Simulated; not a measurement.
# ReBr6K2, a composed functional: a self-consistent calculation at fixed positions

Program: an electronic-structure code (development build), plane waves with its own PAW datasets. The cell is strained, with displaced atoms. It was generated, and needn't be a real material.

## Input

Lengths are in Å, energies in eV and positions fractional. Keys for the starting density, mixing and convergence are left out.

```yaml
crystal:
  lattice:
    - [0.04767, 5.652427, 5.339254]
    - [5.275553, 0.156714, 5.230209]
    - [5.388086, 5.655915, 0.044181]
  atoms:
    - { symbol: Re, position: [0.01246, 0.989742, 0.976283] }
    - { symbol: Br, position: [0.753521, 0.237569, 0.221503] }
    - { symbol: Br, position: [0.235963, 0.767677, 0.236165] }
    - { symbol: Br, position: [0.252001, 0.795672, 0.762906] }
    - { symbol: Br, position: [0.733656, 0.234531, 0.781224] }
    - { symbol: Br, position: [0.226527, 0.246184, 0.747941] }
    - { symbol: Br, position: [0.779517, 0.76022, 0.250791] }
    - { symbol: K, position: [0.264533, 0.251265, 0.259175] }
    - { symbol: K, position: [0.758935, 0.743274, 0.72074] }
kpoints:
  mp_grid: { grid: [3, 3, 3], shift: [0.5, 0.5, 0.0] }
magnetization:
  spin_polarized: false
scf:
  occupations: { method: fermi_dirac }
  lower_state_search: "off"
hamiltonian:
  pseudopotentials: { kind: paw }
  xc: { exchange: pbe, correlation: lyp }
basis:
  ecutwfc: 420
```

## Result

- Free energy: -30638.7786 eV per cell, -3404.3087 eV per atom (its zero depends on the PAW datasets)
- Energy extrapolated to zero smearing: -30638.6061 eV per cell
- Valence electrons: 75
- k-points at the start of the run: 14
- Spin: not polarised

Electrons near each atom are the smooth valence density's integral over a sphere (radii in Å: Re 1.40, Br 1.40, K 1.40). The spheres may overlap, only waves up to 11 Å⁻¹ are summed, and the values aren't ionic charges.

| Atom | Electrons |
|---|---|
| Re 1 | 13.69 |
| Br 2 | 6.09 |
| Br 3 | 6.04 |
| Br 4 | 6.37 |
| Br 5 | 6.05 |
| Br 6 | 6.13 |
| Br 7 | 6.13 |
| K 8 | 7.77 |
| K 9 | 7.77 |

Long-wave Fourier components of the smooth valence density, as the integral over the cell of the density times exp(-iG·r), in electrons:

| h k l | d, Å | Re | Im |
|---|---|---|---|
| 1 1 1 | 6.299 | 21.4 | 1.23 |
| 0 0 1 | 6.236 | 13.8 | 1.60 |
| 1 0 0 | 6.232 | 14.3 | -0.89 |
| 0 1 0 | 6.065 | 15.9 | 0.43 |
| 1 0 1 | 5.572 | 8.61 | 0.78 |
| 0 1 1 | 5.306 | 9.01 | 1.16 |
| 1 1 0 | 5.261 | 8.36 | 0.72 |
| 1 1 2 | 3.901 | 13.7 | 3.79 |
| 2 1 1 | 3.881 | 13.9 | -1.59 |
| 1 -1 0 | 3.787 | 13.8 | -4.05 |
| 0 1 -1 | 3.772 | 13.7 | -2.78 |
| 1 0 -1 | 3.760 | 13.3 | -2.02 |
| 1 2 1 | 3.712 | 14.6 | 4.09 |
| 2 1 2 | 3.378 | 10.0 | 1.54 |

This state isn't known to be the ground state.
